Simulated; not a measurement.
# O6Li2Nd2, PBE: a self-consistent calculation at fixed positions

Program: an electronic-structure code (development build), plane waves with its own PAW datasets. The cell is a known structure type with other elements put in, at an estimated volume. It was generated, and needn't be a real material.

## Input

Lengths are in Å, energies in eV and positions fractional. Keys for the starting density, mixing and convergence are left out.

```yaml
crystal:
  lattice:
    - [2.76135413, 4.78279927, 0.0]
    - [-2.76135413, 4.78279927, 0.0]
    - [0.0, -3.18853318, 4.96155868]
  atoms:
    - { symbol: O, position: [0.12973, 0.38053, 0.24999] }
    - { symbol: O, position: [0.73973, 0.12973, 0.24999] }
    - { symbol: O, position: [0.38053, 0.73973, 0.24999] }
    - { symbol: O, position: [0.23973, 0.88053, 0.74999] }
    - { symbol: O, position: [0.88053, 0.62973, 0.74999] }
    - { symbol: O, position: [0.62973, 0.23973, 0.74999] }
    - { symbol: Li, position: [0.3014, 0.3014, 0.9042] }
    - { symbol: Li, position: [0.8014, 0.8014, 0.4042] }
    - { symbol: Nd, position: [0.0198, 0.0198, 0.0594], spin: 3.0 }
    - { symbol: Nd, position: [0.5198, 0.5198, 0.5594], spin: 3.0 }
kpoints:
  mp_grid: { grid: [4, 4, 4], shift: [0.0, 0.0, 0.5] }
magnetization:
  spin_polarized: true
scf:
  occupations: { method: fermi_dirac }
hamiltonian:
  pseudopotentials: { kind: paw }
  xc: pbe
basis:
  ecutwfc: 420
```

## Result

- Free energy: -18483.1654 eV per cell, -1848.3165 eV per atom (its zero depends on the PAW datasets)
- Energy extrapolated to zero smearing: -18483.1480 eV per cell
- Valence electrons: 70
- k-points at the start of the run: 32 (the crystal's symmetry wasn't imposed)
- Spin: collinear
- Total spin moment of the cell: about 0.0 μB

Electrons near each atom are the smooth valence density's integral over a sphere (radii in Å: O 0.95, Li 1.40, Nd 1.40). The spheres may overlap, only waves up to 11 Å⁻¹ are summed, and the values aren't ionic charges. The spin moments are the program's own, from other spheres that don't overlap.

| Atom | Electrons | Spin moment, μB |
|---|---|---|
| O 1 | 5.64 | -0.04 |
| O 2 | 5.64 | -0.04 |
| O 3 | 5.64 | -0.04 |
| O 4 | 5.64 | 0.04 |
| O 5 | 5.64 | 0.04 |
| O 6 | 5.64 | 0.04 |
| Li 7 | 2.73 | 0.00 |
| Li 8 | 2.73 | 0.00 |
| Nd 9 | 12.18 | 1.50 |
| Nd 10 | 12.18 | -1.50 |

Long-wave Fourier components of the smooth valence density, as its integral over the cell times exp(-iG·r), in electrons:

| h k l | d, Å | Re | Im |
|---|---|---|---|
| 0 1 -1 | 4.024 | 17.8 | 0.64 |
| 1 0 -1 | 4.024 | 17.8 | 0.64 |
| 1 1 0 | 4.024 | 17.8 | -0.64 |
| 0 1 1 | 2.937 | 8.38 | -8.61 |
| 1 0 1 | 2.937 | 8.38 | -8.61 |
| 1 1 -2 | 2.937 | 8.38 | 8.61 |
| 1 -1 0 | 2.761 | 3.15 | 0.00 |
| 1 2 -1 | 2.761 | 3.15 | 0.00 |
| 2 1 -1 | 2.761 | 3.15 | 0.00 |
| 0 0 2 | 2.481 | -14.8 | -3.58 |
| 1 -1 1 | 2.413 | 18.2 | 0.02 |
| 1 -1 -1 | 2.413 | -18.2 | 0.02 |
| 1 2 -2 | 2.413 | -18.2 | 0.02 |
| 2 1 -2 | 2.413 | 18.2 | -0.02 |

This state isn't known to be the ground state. An open f shell has many self-consistent states, and a run often ends in a higher one.
